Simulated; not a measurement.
# I2Zn2O8H2, r2SCAN: a self-consistent calculation at fixed positions

Program: an electronic-structure code (development build), plane waves with its own PAW datasets. The cell is strained, with displaced atoms. It was generated, and needn't be a real material.

## Input

Lengths are in Å, energies in eV and positions fractional. Keys for the starting density, mixing and convergence are left out.

```yaml
crystal:
  lattice:
    - [4.578086, 0.005011, 0.005657]
    - [2.283021, -5.501862, -0.004752]
    - [-0.005603, -0.008537, -6.188287]
  atoms:
    - { symbol: I, position: [0.757457, 0.390836, 0.672355] }
    - { symbol: I, position: [0.186976, 0.615864, 0.133783] }
    - { symbol: Zn, position: [0.463535, 0.994126, 0.917157] }
    - { symbol: Zn, position: [0.440538, 0.009136, 0.397129] }
    - { symbol: O, position: [0.710834, 0.097785, 0.628] }
    - { symbol: O, position: [0.783693, 0.898682, 0.130119] }
    - { symbol: O, position: [0.016523, 0.332932, 0.429561] }
    - { symbol: O, position: [0.401895, 0.67628, 0.924231] }
    - { symbol: O, position: [0.554688, 0.333754, 0.446815] }
    - { symbol: O, position: [0.88172, 0.682694, 0.916639] }
    - { symbol: O, position: [0.2261, 0.185998, 0.136112] }
    - { symbol: O, position: [0.379406, 0.814111, 0.645973] }
    - { symbol: H, position: [0.033891, 0.339782, 0.15944] }
    - { symbol: H, position: [0.34109, 0.675791, 0.627346] }
kpoints:
  mp_grid: { grid: [4, 3, 3], shift: [0.0, 0.5, 0.5] }
magnetization:
  spin_polarized: false
scf:
  occupations: { method: fermi_dirac }
  lower_state_search: "off"
hamiltonian:
  pseudopotentials: { kind: paw }
  xc: r2scan
basis:
  ecutwfc: 500
```

## Result

- Free energy: -26261.7106 eV per cell, -1875.8365 eV per atom (its zero depends on the PAW datasets)
- Energy extrapolated to zero smearing: -26261.6099 eV per cell
- Valence electrons: 108
- k-points at the start of the run: 19
- Spin: not polarised

Electrons near each atom are the smooth valence density's integral over a sphere (radii in Å: I 1.40, Zn 1.40, O 0.95, H 0.66). The spheres may overlap, only waves up to 11 Å⁻¹ are summed, and the values aren't ionic charges.

| Atom | Electrons |
|---|---|
| I 1 | 16.08 |
| I 2 | 16.00 |
| Zn 3 | 12.03 |
| Zn 4 | 11.53 |
| O 5 | 5.75 |
| O 6 | 5.75 |
| O 7 | 5.77 |
| O 8 | 5.93 |
| O 9 | 5.83 |
| O 10 | 5.79 |
| O 11 | 5.91 |
| O 12 | 5.94 |
| H 13 | 0.99 |
| H 14 | 1.25 |

Long-wave Fourier components of the smooth valence density, as its integral over the cell times exp(-iG·r), in electrons:

| h k l | d, Å | Re | Im |
|---|---|---|---|
| 0 0 1 | 6.188 | 3.13 | 2.01 |
| 0 1 0 | 5.504 | 2.01 | 0.81 |
| 1 0 0 | 4.230 | -16.0 | -2.47 |
| 1 1 0 | 4.224 | -9.09 | -3.67 |
| 0 1 1 | 4.118 | 0.48 | 21.1 |
| 0 1 -1 | 4.107 | -0.58 | 26.2 |
| 1 0 -1 | 3.497 | 25.0 | -4.38 |
| 1 1 -1 | 3.490 | -25.2 | 0.70 |
| 1 0 1 | 3.487 | -13.2 | -20.8 |
| 1 1 1 | 3.487 | 6.60 | 24.0 |
| 0 0 2 | 3.094 | 8.56 | -7.89 |
| 1 -1 0 | 2.866 | -30.8 | -0.70 |
| 1 2 0 | 2.860 | -33.6 | 0.63 |
| 0 2 0 | 2.752 | 5.72 | 0.46 |

This state isn't known to be the ground state.
